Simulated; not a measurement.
# Li2Mn4O8, r2SCAN: a self-consistent calculation at fixed positions

Program: an electronic-structure code (development build), plane waves with its own PAW datasets. The cell is a slab in vacuum. It was generated, and needn't be a real material.

## Input

Lengths are in Å, energies in eV and positions fractional. Keys for the starting density, mixing and convergence are left out.

```yaml
crystal:
  lattice:
    - [5.904209, 0.0, 0.0]
    - [0.098465, 8.405126, 0.0]
    - [0.0, 0.0, 13.139746]
  atoms:
    - { symbol: Li, position: [0.368102, 0.236116, 0.053667] }
    - { symbol: Li, position: [0.847808, 0.981797, 0.053719] }
    - { symbol: Mn, position: [0.11319, 0.620131, 0.049863] }
    - { symbol: Mn, position: [0.354647, 0.862959, 0.16727] }
    - { symbol: Mn, position: [0.863861, 0.364909, 0.165508] }
    - { symbol: Mn, position: [0.607288, 0.604066, 0.049986] }
    - { symbol: O, position: [0.637087, 0.368579, 0.049099] }
    - { symbol: O, position: [0.866504, 0.129459, 0.176162] }
    - { symbol: O, position: [0.360218, 0.098111, 0.177101] }
    - { symbol: O, position: [0.14153, 0.844479, 0.050381] }
    - { symbol: O, position: [0.866914, 0.602321, 0.149784] }
    - { symbol: O, position: [0.590355, 0.845781, 0.053478] }
    - { symbol: O, position: [0.081996, 0.373389, 0.048659] }
    - { symbol: O, position: [0.364734, 0.626862, 0.152529] }
kpoints:
  mp_grid: { grid: [3, 2, 1], shift: [0.5, 0.5, 0.0] }
magnetization:
  spin_polarized: false
scf:
  occupations: { method: fermi_dirac }
  lower_state_search: "off"
hamiltonian:
  pseudopotentials: { kind: paw }
  xc: r2scan
basis:
  ecutwfc: 500
```

## Result

- Free energy: -20559.8573 eV per cell, -1468.5612 eV per atom (its zero depends on the PAW datasets)
- Energy extrapolated to zero smearing: -20559.4850 eV per cell
- Valence electrons: 114
- k-points at the start of the run: 3
- Spin: not polarised

Electrons near each atom are the smooth valence density's integral over a sphere (radii in Å: Li 1.40, Mn 1.40, O 0.95). The spheres may overlap, only waves up to 11 Å⁻¹ are summed, and the values aren't ionic charges.

| Atom | Electrons |
|---|---|
| Li 1 | 3.05 |
| Li 2 | 3.03 |
| Mn 3 | 14.71 |
| Mn 4 | 14.47 |
| Mn 5 | 14.45 |
| Mn 6 | 14.60 |
| O 7 | 5.54 |
| O 8 | 5.41 |
| O 9 | 5.41 |
| O 10 | 5.57 |
| O 11 | 5.59 |
| O 12 | 5.54 |
| O 13 | 5.52 |
| O 14 | 5.59 |

Long-wave Fourier components of the smooth valence density, as the integral over the cell of the density times exp(-iG·r), in electrons:

| h k l | d, Å | Re | Im |
|---|---|---|---|
| 0 0 1 | 13.140 | 82.6 | -64.0 |
| 0 1 0 | 8.405 | -19.9 | 17.0 |
| 0 1 1 | 7.080 | -15.2 | 21.8 |
| 0 1 -1 | 7.080 | -24.7 | 11.7 |
| 0 0 2 | 6.570 | 20.4 | -76.4 |
| 1 0 0 | 5.904 | 0.26 | -0.71 |
| 1 0 1 | 5.385 | -0.55 | -0.52 |
| 1 0 -1 | 5.385 | 0.70 | 0.10 |
| 0 1 2 | 5.176 | -7.17 | 26.3 |
| 0 1 -2 | 5.176 | -28.2 | 2.43 |
| 1 1 0 | 4.858 | 6.05 | -26.4 |
| 1 -1 0 | 4.805 | -27.4 | -1.34 |
| 1 1 1 | 4.556 | -18.6 | -17.2 |
| 1 1 -1 | 4.556 | 26.0 | -8.86 |

This state isn't known to be the ground state. Spin polarisation was switched off, and a magnetic state may lie much lower.
